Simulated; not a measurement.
# CoO2H2, r2SCAN0: a self-consistent calculation at fixed positions

Program: an electronic-structure code (development build), plane waves with its own PAW datasets. The cell is strained, with displaced atoms. It was generated, and needn't be a real material.

## Input

Lengths are in Å, energies in eV and positions fractional. Keys for the starting density, mixing and convergence are left out.

```yaml
crystal:
  lattice:
    - [3.261183, 0.023512, -0.051377]
    - [-1.61023, 2.803591, 0.007933]
    - [-0.075033, -0.029942, 4.73449]
  atoms:
    - { symbol: Co, position: [0.004331, 0.001804, 0.998331], spin: 3.0 }
    - { symbol: O, position: [0.332451, 0.677272, 0.22728] }
    - { symbol: O, position: [0.654205, 0.319519, 0.7776] }
    - { symbol: H, position: [0.32626, 0.649643, 0.426215] }
    - { symbol: H, position: [0.665364, 0.338489, 0.560322] }
kpoints:
  mp_grid: { grid: [4, 4, 2], shift: [0, 0, 0] }
magnetization:
  spin_polarized: true
scf:
  occupations: { method: fermi_dirac }
hamiltonian:
  pseudopotentials: { kind: paw }
  xc: r2scan0
basis:
  ecutwfc: 500
```

## Result

The hybrid ran on the mesh above. Its free energy and density were then corrected to a 6×6×4 mesh, by adding the change that an r2SCAN run showed between the two meshes.

- Free energy: -6298.5532 eV per cell, -1259.7106 eV per atom (its zero depends on the PAW datasets)
- Valence electrons: 31
- k-points at the start of the run: 20
- Spin: collinear
- Total spin moment of the cell: about 3.0 μB

Electrons near each atom are the smooth valence density's integral over a sphere (radii in Å: Co 1.39, O 0.95, H 0.66). The spheres may overlap, only waves up to 11 Å⁻¹ are summed, and the values aren't ionic charges. The spin moments are the program's own, from other spheres that don't overlap.

| Atom | Electrons | Spin moment, μB |
|---|---|---|
| Co 1 | 16.12 | 2.69 |
| O 2 | 5.92 | 0.04 |
| O 3 | 5.84 | 0.05 |
| H 4 | 1.11 | 0.00 |
| H 5 | 0.90 | 0.00 |

Long-wave Fourier components of the smooth valence density, as the integral over the cell of the density times exp(-iG·r), in electrons:

| h k l | d, Å | Re | Im |
|---|---|---|---|
| 0 0 1 | 4.732 | 15.0 | 0.07 |
| 1 0 0 | 2.838 | 7.03 | -0.56 |
| 0 1 0 | 2.815 | 7.77 | -0.17 |
| 1 -1 0 | 2.804 | 6.97 | -0.31 |
| 1 0 -1 | 2.471 | 17.8 | -0.10 |
| 1 -1 -1 | 2.435 | 4.05 | -0.64 |
| 0 1 -1 | 2.433 | 3.81 | -0.45 |
| 0 1 1 | 2.406 | 18.0 | 0.01 |
| 1 0 1 | 2.399 | 4.12 | -0.35 |
| 1 -1 1 | 2.390 | 17.3 | 0.06 |
| 0 0 2 | 2.366 | 4.12 | 0.49 |
| 1 0 -2 | 1.848 | 12.5 | -0.08 |
| 1 -1 -2 | 1.827 | 10.4 | -0.27 |
| 0 1 -2 | 1.822 | 9.74 | -0.27 |

This state isn't known to be the ground state. The atoms' spin moments are those before the correction to the finer mesh. A hybrid can settle in a wrong state on a partly filled d or f shell, so these values are doubtful.
